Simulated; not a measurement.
# Fe2S4, Hartree-Fock: a self-consistent calculation at fixed positions

Program: an electronic-structure code (development build), plane waves with its own PAW datasets. The cell matches entry 9000005 of the Crystallography Open Database, at 0.999 times its volume per atom.

## Input

Lengths are in Å, energies in eV and positions fractional. Keys for the starting density, mixing and convergence are left out.

```yaml
crystal:
  lattice:
    - [3.369179, 0.0, 0.0]
    - [0.0, 4.438918, 0.0]
    - [0.0, 0.0, 5.388687]
  atoms:
    - { symbol: Fe, position: [0.0, 0.0, 0.0], spin: 4.0 }
    - { symbol: Fe, position: [0.5, 0.5, 0.5], spin: -4.0 }
    - { symbol: S, position: [0.0, 0.203, 0.375], spin: 0.0 }
    - { symbol: S, position: [0.5, 0.297, 0.875], spin: 0.0 }
    - { symbol: S, position: [0.0, 0.797, 0.625], spin: 0.0 }
    - { symbol: S, position: [0.5, 0.703, 0.125], spin: 0.0 }
kpoints:
  mp_grid: { grid: [5, 4, 4], shift: [0, 0, 0] }
magnetization:
  spin_polarized: true
scf:
  occupations: { method: fermi_dirac, width: 0.0516 }
hamiltonian:
  pseudopotentials: { kind: paw }
  xc: hf
basis:
  ecutwfc: 420
```

## Result

- Free energy: -12445.5830 eV per cell, -2074.2638 eV per atom (its zero depends on the PAW datasets)
- Energy extrapolated to zero smearing: -12445.5830 eV per cell
- Valence electrons: 56
- k-points at the start of the run: 30
- Spin: collinear
- Total spin moment of the cell: about 0.0 μB

Electrons near each atom are the smooth valence density's integral over a sphere (radii in Å: Fe 1.40, S 1.32). The spheres may overlap, only waves up to 11 Å⁻¹ are summed, and the values aren't ionic charges. The spin moments are the program's own, from other spheres that don't overlap.

| Atom | Electrons | Spin moment, μB |
|---|---|---|
| Fe 1 | 16.31 | 3.59 |
| Fe 2 | 16.31 | -3.59 |
| S 3 | 5.79 | -0.03 |
| S 4 | 5.79 | 0.03 |
| S 5 | 5.79 | -0.03 |
| S 6 | 5.79 | 0.03 |

Long-wave Fourier components of the smooth valence density, as its integral over the cell times exp(-iG·r), in electrons:

| h k l | d, Å | Re | Im |
|---|---|---|---|
| 0 1 1 | 3.426 | 21.8 | 0.00 |
| 0 1 -1 | 3.426 | 21.8 | 0.00 |
| 1 0 1 | 2.857 | 15.5 | 0.00 |
| 1 0 -1 | 2.857 | 15.5 | 0.00 |
| 0 0 2 | 2.694 | 21.4 | 0.00 |
| 1 1 0 | 2.684 | 23.9 | 0.00 |
| 1 -1 0 | 2.684 | 23.9 | 0.00 |
| 1 1 1 | 2.402 | -4.40 | 0.00 |
| 1 1 -1 | 2.402 | 4.40 | 0.00 |
| 1 -1 1 | 2.402 | 4.40 | 0.00 |
| 1 -1 -1 | 2.402 | -4.40 | 0.00 |
| 0 1 2 | 2.303 | 5.67 | 0.00 |
| 0 1 -2 | 2.303 | -5.67 | 0.00 |
| 0 2 0 | 2.220 | 13.6 | 0.00 |

This state isn't known to be the ground state. A hybrid can settle in a wrong state on a partly filled d or f shell, so these values are doubtful.
